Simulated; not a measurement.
# CsHg4As3, PBE with spin-orbit coupling: a self-consistent calculation at fixed positions

Program: an electronic-structure code (development build), plane waves with its own PAW datasets. The cell is a known structure type with other elements put in, at an estimated volume. It was generated, and needn't be a real material.

## Input

Lengths are in Å, energies in eV and positions fractional. Keys for the starting density, mixing and convergence are left out.

```yaml
crystal:
  lattice:
    - [4.600966, 0.0, 0.0]
    - [0.0, 4.600966, 0.0]
    - [0.0, 0.0, 11.031478]
  atoms:
    - { symbol: Cs, position: [0.0, 0.0, 0.5] }
    - { symbol: Hg, position: [0.0, 0.5, 0.16323] }
    - { symbol: Hg, position: [0.5, 0.0, 0.16323] }
    - { symbol: Hg, position: [0.0, 0.5, 0.83677] }
    - { symbol: Hg, position: [0.5, 0.0, 0.83677] }
    - { symbol: As, position: [0.5, 0.5, 0.3015] }
    - { symbol: As, position: [0.5, 0.5, 0.6985] }
    - { symbol: As, position: [0.0, 0.0, 0.0] }
kpoints:
  mp_grid: { grid: [4, 4, 2], shift: [0.0, 0.0, 0.5] }
magnetization:
  noncollinear: true
  spin_orbit: true
scf:
  occupations: { method: fermi_dirac, width: 0.0185 }
hamiltonian:
  pseudopotentials: { kind: paw_fr }
  xc: pbe
basis:
  ecutwfc: 420
```

## Result

- Free energy: -75659.9550 eV per cell, -9457.4944 eV per atom (its zero depends on the PAW datasets)
- Energy extrapolated to zero smearing: -75659.9505 eV per cell
- Valence electrons: 134
- k-points at the start of the run: 6
- Spin: spinor wavefunctions, with every site's spin moment under 0.01 μB

Electrons near each atom are the smooth valence density's integral over a sphere (radii in Å: Cs 1.40, Hg 1.40, As 1.40). The spheres may overlap, only waves up to 11 Å⁻¹ are summed, and the values aren't ionic charges.

| Atom | Electrons |
|---|---|
| Cs 1 | 6.68 |
| Hg 2 | 18.55 |
| Hg 3 | 18.55 |
| Hg 4 | 18.55 |
| Hg 5 | 18.55 |
| As 6 | 13.89 |
| As 7 | 13.89 |
| As 8 | 13.88 |

Long-wave Fourier components of the smooth valence density, as its integral over the cell times exp(-iG·r), in electrons:

| h k l | d, Å | Re | Im |
|---|---|---|---|
| 0 0 1 | 11.031 | 37.0 | 0.00 |
| 0 0 2 | 5.516 | -33.4 | 0.00 |
| 0 1 0 | 4.601 | -7.17 | 0.00 |
| 1 0 0 | 4.601 | -7.17 | 0.00 |
| 0 1 1 | 4.246 | 14.8 | 0.00 |
| 0 1 -1 | 4.246 | 14.8 | 0.00 |
| 1 0 1 | 4.246 | 14.8 | 0.00 |
| 1 0 -1 | 4.246 | 14.8 | 0.00 |
| 0 0 3 | 3.677 | -31.7 | 0.00 |
| 0 1 2 | 3.533 | 32.6 | 0.00 |
| 0 1 -2 | 3.533 | 32.6 | 0.00 |
| 1 0 2 | 3.533 | 32.6 | 0.00 |
| 1 0 -2 | 3.533 | 32.6 | 0.00 |
| 1 1 0 | 3.253 | -18.0 | 0.00 |

This state isn't known to be the ground state.
